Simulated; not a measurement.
# B6Os3Lu2, a composed functional: a self-consistent calculation at fixed positions

Program: an electronic-structure code (development build), plane waves with its own PAW datasets. The cell is a known structure type with other elements put in, then strained and with its atoms displaced. It was generated, and needn't be a real material.

## Input

Lengths are in Å, energies in eV and positions fractional. Keys for the starting density, mixing and convergence are left out.

```yaml
crystal:
  lattice:
    - [3.922782, 4.267189, -0.051049]
    - [4.109345, -4.432231, 0.007349]
    - [0.019697, 0.023285, -3.420445]
  atoms:
    - { symbol: B, position: [0.38789, 0.07905, 0.46668] }
    - { symbol: B, position: [0.602381, 0.914944, 0.509428] }
    - { symbol: B, position: [0.052657, 0.365149, 0.480381] }
    - { symbol: B, position: [0.932923, 0.60267, 0.503726] }
    - { symbol: Os, position: [0.972852, 0.984505, 0.49399] }
    - { symbol: B, position: [0.373859, 0.36682, 0.508005] }
    - { symbol: B, position: [0.638446, 0.642045, 0.522311] }
    - { symbol: Os, position: [0.22002, 0.212923, 0.992576] }
    - { symbol: Os, position: [0.781479, 0.783003, 0.99836] }
    - { symbol: Lu, position: [0.269044, 0.719514, 0.994022] }
    - { symbol: Lu, position: [0.735541, 0.274753, 0.02879] }
kpoints:
  mp_grid: { grid: [3, 3, 5], shift: [0.0, 0.5, 0.0] }
magnetization:
  spin_polarized: false
scf:
  occupations: { method: methfessel_paxton, width: 0.0629 }
  lower_state_search: "off"
hamiltonian:
  pseudopotentials: { kind: paw }
  xc: { exchange: rpw86, correlation: pbe }
basis:
  ecutwfc: 420
```

## Result

- Free energy: -64936.1797 eV per cell, -5903.2891 eV per atom (its zero depends on the PAW datasets)
- Energy extrapolated to zero smearing: -64936.1796 eV per cell
- Valence electrons: 116
- k-points at the start of the run: 23
- Spin: not polarised

Electrons near each atom are the smooth valence density's integral over a sphere (radii in Å: B 1.15, Os 1.40, Lu 1.40). The spheres may overlap, only waves up to 11 Å⁻¹ are summed, and the values aren't ionic charges.

| Atom | Electrons |
|---|---|
| B 1 | 3.48 |
| B 2 | 3.65 |
| B 3 | 3.46 |
| B 4 | 3.47 |
| Os 5 | 15.76 |
| B 6 | 3.33 |
| B 7 | 3.59 |
| Os 8 | 15.68 |
| Os 9 | 16.00 |
| Lu 10 | 23.09 |
| Lu 11 | 23.17 |

Long-wave Fourier components of the smooth valence density, as its integral over the cell times exp(-iG·r), in electrons:

| h k l | d, Å | Re | Im |
|---|---|---|---|
| 0 1 0 | 6.025 | 9.44 | 1.04 |
| 1 0 0 | 5.777 | 11.4 | 2.55 |
| 1 -1 0 | 4.347 | -2.39 | 1.78 |
| 1 1 0 | 4.013 | 21.5 | 2.28 |
| 0 0 1 | 3.420 | 36.9 | -2.55 |
| 0 2 0 | 3.012 | -38.6 | 0.35 |
| 0 1 -1 | 2.975 | -5.65 | -0.45 |
| 0 1 1 | 2.973 | -13.2 | -0.75 |
| 1 0 1 | 2.966 | -3.81 | -2.15 |
| 1 0 -1 | 2.921 | -11.0 | -1.72 |
| 2 0 0 | 2.889 | -38.3 | 4.32 |
| 1 -2 0 | 2.763 | 24.6 | -0.98 |
| 1 -1 1 | 2.706 | -23.9 | 2.89 |
| 2 -1 0 | 2.690 | 19.7 | 1.39 |

This state isn't known to be the ground state.
